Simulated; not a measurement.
# Fe3PO7, r2SCAN: a self-consistent calculation at fixed positions

Program: an electronic-structure code (development build), plane waves with its own PAW datasets. The cell is a slab in vacuum. It was generated, and needn't be a real material.

## Input

Lengths are in Å, energies in eV and positions fractional. Keys for the starting density, mixing and convergence are left out.

```yaml
crystal:
  lattice:
    - [5.228616, 0.0, 0.0]
    - [-0.851098, 4.746283, 0.0]
    - [0.0, 0.0, 15.194609]
  atoms:
    - { symbol: Fe, position: [0.99844, 0.388136, 0.202399] }
    - { symbol: Fe, position: [0.394922, 0.00155, 0.201967] }
    - { symbol: Fe, position: [0.482817, 0.487216, 0.07555] }
    - { symbol: P, position: [0.983732, 0.977551, 0.029382] }
    - { symbol: O, position: [0.15019, 0.153373, 0.101216] }
    - { symbol: O, position: [0.655786, 0.275929, 0.158471] }
    - { symbol: O, position: [0.277938, 0.651843, 0.156448] }
    - { symbol: O, position: [0.183438, 0.175682, 0.279075] }
    - { symbol: O, position: [0.926585, 0.620163, 0.299612] }
    - { symbol: O, position: [0.619012, 0.928175, 0.300798] }
    - { symbol: O, position: [0.782823, 0.782068, 0.073191] }
kpoints:
  mp_grid: { grid: [4, 4, 1], shift: [0.5, 0.0, 0.0] }
magnetization:
  spin_polarized: false
scf:
  occupations: { method: fermi_dirac }
  lower_state_search: "off"
hamiltonian:
  pseudopotentials: { kind: paw }
  xc: r2scan
basis:
  ecutwfc: 500
```

## Result

- Free energy: -18181.6855 eV per cell, -1652.8805 eV per atom (its zero depends on the PAW datasets)
- Energy extrapolated to zero smearing: -18181.5172 eV per cell
- Valence electrons: 95
- k-points at the start of the run: 8
- Spin: not polarised

Electrons near each atom are the smooth valence density's integral over a sphere (radii in Å: Fe 1.40, P 1.39, O 0.95). The spheres may overlap, only waves up to 11 Å⁻¹ are summed, and the values aren't ionic charges.

| Atom | Electrons |
|---|---|
| Fe 1 | 16.18 |
| Fe 2 | 16.37 |
| Fe 3 | 15.87 |
| P 4 | 7.22 |
| O 5 | 5.90 |
| O 6 | 5.69 |
| O 7 | 5.72 |
| O 8 | 5.44 |
| O 9 | 5.27 |
| O 10 | 5.26 |
| O 11 | 5.98 |

Long-wave Fourier components of the smooth valence density, as its integral over the cell times exp(-iG·r), in electrons:

| h k l | d, Å | Re | Im |
|---|---|---|---|
| 0 0 1 | 15.195 | 39.5 | -71.4 |
| 0 0 2 | 7.597 | -26.2 | -42.1 |
| 1 0 0 | 5.146 | -4.18 | -8.27 |
| 0 0 3 | 5.065 | -16.7 | 0.23 |
| 1 0 1 | 4.875 | -15.8 | -2.78 |
| 1 0 -1 | 4.875 | 1.04 | -4.70 |
| 0 1 0 | 4.746 | -3.78 | -8.37 |
| 0 1 1 | 4.530 | -16.3 | -2.91 |
| 0 1 -1 | 4.530 | 1.34 | -3.87 |
| 1 0 2 | 4.261 | -14.8 | 16.9 |
| 1 0 -2 | 4.261 | 1.18 | -1.48 |
| 0 1 2 | 4.025 | -15.2 | 17.7 |
| 0 1 -2 | 4.025 | 0.64 | -0.54 |
| 1 -1 0 | 3.844 | 0.05 | 0.43 |

This state isn't known to be the ground state.
